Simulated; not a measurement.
# IrNb5Sn6, r2SCAN: a self-consistent calculation at fixed positions

Program: an electronic-structure code (development build), plane waves with its own PAW datasets. The cell is a crystal's, with a point defect. It was generated, and needn't be a real material.

## Input

Lengths are in Å, energies in eV and positions fractional. Keys for the starting density, mixing and convergence are left out.

```yaml
crystal:
  lattice:
    - [2.865602, 4.899592, -0.030138]
    - [-2.851345, 4.89136, 0.061386]
    - [-0.151224, 0.029808, 9.115016]
  atoms:
    - { symbol: Ir, position: [0.997366, 0.008001, 0.494308] }
    - { symbol: Nb, position: [0.520277, 0.485926, 0.25214] }
    - { symbol: Nb, position: [0.998587, 0.518299, 0.242947] }
    - { symbol: Nb, position: [0.00142, 0.496107, 0.757425] }
    - { symbol: Nb, position: [0.500951, 0.008806, 0.745555] }
    - { symbol: Nb, position: [0.516806, 0.489687, 0.746473] }
    - { symbol: Sn, position: [0.993804, 0.003624, 0.168611] }
    - { symbol: Sn, position: [0.001291, 0.991949, 0.827176] }
    - { symbol: Sn, position: [0.662986, 0.664902, 0.998197] }
    - { symbol: Sn, position: [0.318873, 0.343662, 0.99206] }
    - { symbol: Sn, position: [0.665043, 0.66506, 0.493396] }
    - { symbol: Sn, position: [0.324927, 0.334383, 0.500896] }
kpoints:
  mp_grid: { grid: [4, 4, 2], shift: [0.0, 0.0, 0.5] }
magnetization:
  spin_polarized: false
scf:
  occupations: { method: methfessel_paxton, width: 0.0388 }
  lower_state_search: "off"
hamiltonian:
  pseudopotentials: { kind: paw }
  xc: r2scan
basis:
  ecutwfc: 500
```

## Result

- Free energy: -70995.5416 eV per cell, -5916.2951 eV per atom (its zero depends on the PAW datasets)
- Energy extrapolated to zero smearing: -70995.5415 eV per cell
- Valence electrons: 166
- k-points at the start of the run: 16
- Spin: not polarised

Electrons near each atom are the smooth valence density's integral over a sphere (radii in Å: Ir 1.40, Nb 1.40, Sn 1.40). The spheres may overlap, only waves up to 11 Å⁻¹ are summed, and the values aren't ionic charges.

| Atom | Electrons |
|---|---|
| Ir 1 | 15.52 |
| Nb 2 | 11.35 |
| Nb 3 | 11.36 |
| Nb 4 | 11.57 |
| Nb 5 | 11.54 |
| Nb 6 | 11.55 |
| Sn 7 | 12.34 |
| Sn 8 | 12.42 |
| Sn 9 | 12.52 |
| Sn 10 | 12.52 |
| Sn 11 | 12.45 |
| Sn 12 | 12.48 |

Long-wave Fourier components of the smooth valence density, as its integral over the cell times exp(-iG·r), in electrons:

| h k l | d, Å | Re | Im |
|---|---|---|---|
| 0 0 1 | 9.111 | -3.18 | 11.9 |
| 1 0 0 | 4.942 | 5.00 | 2.05 |
| 0 1 0 | 4.929 | -16.9 | -1.30 |
| 1 1 0 | 4.895 | 3.66 | 0.19 |
| 0 0 2 | 4.556 | -3.40 | 2.13 |
| 0 1 1 | 4.393 | -2.70 | 9.92 |
| 1 0 -1 | 4.390 | -2.94 | 9.50 |
| 1 1 1 | 4.324 | -4.14 | -9.01 |
| 1 1 -1 | 4.301 | -3.20 | 10.6 |
| 1 0 1 | 4.300 | 0.17 | -9.99 |
| 0 1 -1 | 4.279 | -6.00 | -7.36 |
| 0 1 2 | 3.399 | 4.92 | -0.27 |
| 1 0 -2 | 3.392 | -8.33 | -2.86 |
| 1 1 2 | 3.346 | -8.90 | -1.88 |

This state isn't known to be the ground state.
